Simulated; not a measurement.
# NGa3H4Sr2, r2SCAN: a self-consistent calculation at fixed positions

Program: an electronic-structure code (development build), plane waves with its own PAW datasets. The cell is a crystal's, with a point defect. It was generated, and needn't be a real material.

## Input

Lengths are in Å, energies in eV and positions fractional. Keys for the starting density, mixing and convergence are left out.

```yaml
crystal:
  lattice:
    - [6.611549, 3.511904, 0.093466]
    - [-2.229062, 3.555573, -0.056733]
    - [0.080327, -0.023693, 4.568957]
  atoms:
    - { symbol: "N", position: [0.159321, 0.505436, 0.471893] }
    - { symbol: Ga, position: [0.662786, 0.970554, 0.482529] }
    - { symbol: Ga, position: [0.319435, 0.019653, 0.483142] }
    - { symbol: Ga, position: [0.83568, 0.507085, 0.54261] }
    - { symbol: H, position: [0.170695, 0.484999, 0.096757] }
    - { symbol: H, position: [0.674619, 0.01766, 0.107086] }
    - { symbol: H, position: [0.324298, 0.015664, 0.885398] }
    - { symbol: H, position: [0.843429, 0.49743, 0.920424] }
    - { symbol: Sr, position: [0.997398, 0.986721, 0.997479] }
    - { symbol: Sr, position: [0.476036, 0.475741, 0.975173] }
kpoints:
  mp_grid: { grid: [3, 4, 4], shift: [0.0, 0.0, 0.0] }
magnetization:
  spin_polarized: false
scf:
  occupations: { method: fermi_dirac }
  lower_state_search: "off"
hamiltonian:
  pseudopotentials: { kind: paw }
  xc: r2scan
basis:
  ecutwfc: 500
```

## Result

- Free energy: -18930.3302 eV per cell, -1893.0330 eV per atom (its zero depends on the PAW datasets)
- Energy extrapolated to zero smearing: -18930.2923 eV per cell
- Valence electrons: 68
- k-points at the start of the run: 26
- Spin: not polarised

Electrons near each atom are the smooth valence density's integral over a sphere (radii in Å: N 1.02, Ga 1.40, H 0.66, Sr 1.40). The spheres may overlap, only waves up to 11 Å⁻¹ are summed, and the values aren't ionic charges.

| Atom | Electrons |
|---|---|
| N 1 | 4.42 |
| Ga 2 | 12.30 |
| Ga 3 | 11.96 |
| Ga 4 | 12.17 |
| H 5 | 0.58 |
| H 6 | 0.67 |
| H 7 | 0.68 |
| H 8 | 0.69 |
| Sr 9 | 8.07 |
| Sr 10 | 8.09 |

Long-wave Fourier components of the smooth valence density, as its integral over the cell times exp(-iG·r), in electrons:

| h k l | d, Å | Re | Im |
|---|---|---|---|
| 1 0 0 | 7.466 | -2.46 | 4.63 |
| 0 0 1 | 4.567 | -20.1 | 0.93 |
| 0 1 0 | 4.185 | 6.30 | 0.54 |
| 1 0 1 | 3.937 | 0.18 | -4.34 |
| 1 0 -1 | 3.855 | 5.34 | -6.76 |
| 1 -1 0 | 3.766 | -3.68 | -6.23 |
| 2 0 0 | 3.733 | -8.05 | 6.04 |
| 1 1 0 | 3.544 | -10.2 | -3.72 |
| 0 1 -1 | 3.125 | -5.92 | 2.87 |
| 0 1 1 | 3.047 | -5.80 | -5.94 |
| 1 -1 1 | 2.957 | 23.9 | 5.33 |
| 2 0 1 | 2.924 | 18.4 | -1.03 |
| 2 -1 0 | 2.890 | -6.19 | -6.68 |
| 2 0 -1 | 2.857 | 26.5 | -2.92 |

This state isn't known to be the ground state.
